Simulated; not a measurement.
# TiCs2Cl6, PBE: a self-consistent calculation at fixed positions

Program: an electronic-structure code (development build), plane waves with its own PAW datasets. The cell is a known structure type with other elements put in, at an estimated volume. It was generated, and needn't be a real material.

## Input

Lengths are in Å, energies in eV and positions fractional. Keys for the starting density, mixing and convergence are left out.

```yaml
crystal:
  lattice:
    - [0.0, 4.941284, 4.941284]
    - [4.941284, 0.0, 4.941284]
    - [4.941284, 4.941284, 0.0]
  atoms:
    - { symbol: Ti, position: [0.0, 0.0, 0.0] }
    - { symbol: Cs, position: [0.25, 0.25, 0.25] }
    - { symbol: Cs, position: [0.75, 0.75, 0.75] }
    - { symbol: Cl, position: [0.765, 0.235, 0.235] }
    - { symbol: Cl, position: [0.235, 0.765, 0.235] }
    - { symbol: Cl, position: [0.235, 0.765, 0.765] }
    - { symbol: Cl, position: [0.765, 0.235, 0.765] }
    - { symbol: Cl, position: [0.235, 0.235, 0.765] }
    - { symbol: Cl, position: [0.765, 0.765, 0.235] }
kpoints:
  mp_grid: { grid: [3, 3, 3], shift: [0.0, 0.0, 0.0] }
magnetization:
  spin_polarized: false
scf:
  occupations: { method: fermi_dirac, width: 0.0153 }
  lower_state_search: "off"
hamiltonian:
  pseudopotentials: { kind: paw }
  xc: pbe
basis:
  ecutwfc: 420
```

## Result

- Free energy: -20334.4824 eV per cell, -2259.3869 eV per atom (its zero depends on the PAW datasets)
- Energy extrapolated to zero smearing: -20334.4824 eV per cell
- Valence electrons: 72
- k-points at the start of the run: 4
- Spin: not polarised

Electrons near each atom are the smooth valence density's integral over a sphere (radii in Å: Ti 1.40, Cs 1.40, Cl 1.28). The spheres may overlap, only waves up to 11 Å⁻¹ are summed, and the values aren't ionic charges.

| Atom | Electrons |
|---|---|
| Ti 1 | 11.19 |
| Cs 2 | 6.71 |
| Cs 3 | 6.71 |
| Cl 4 | 6.26 |
| Cl 5 | 6.26 |
| Cl 6 | 6.26 |
| Cl 7 | 6.26 |
| Cl 8 | 6.26 |
| Cl 9 | 6.26 |

Long-wave Fourier components of the smooth valence density, as its integral over the cell times exp(-iG·r), in electrons:

| h k l | d, Å | Re | Im |
|---|---|---|---|
| 0 0 1 | 5.706 | 13.3 | 0.00 |
| 0 1 0 | 5.706 | 13.3 | 0.00 |
| 1 0 0 | 5.706 | 13.3 | 0.00 |
| 1 1 1 | 5.706 | 13.3 | 0.00 |
| 0 1 1 | 4.941 | 9.12 | 0.00 |
| 1 0 1 | 4.941 | 9.12 | 0.00 |
| 1 1 0 | 4.941 | 9.12 | 0.00 |
| 0 1 -1 | 3.494 | 7.57 | 0.00 |
| 1 0 -1 | 3.494 | 7.57 | 0.00 |
| 1 1 2 | 3.494 | 7.57 | 0.00 |
| 1 2 1 | 3.494 | 7.57 | 0.00 |
| 1 -1 0 | 3.494 | 7.57 | 0.00 |
| 2 1 1 | 3.494 | 7.57 | 0.00 |
| 0 1 2 | 2.980 | 6.43 | 0.00 |

This state isn't known to be the ground state.
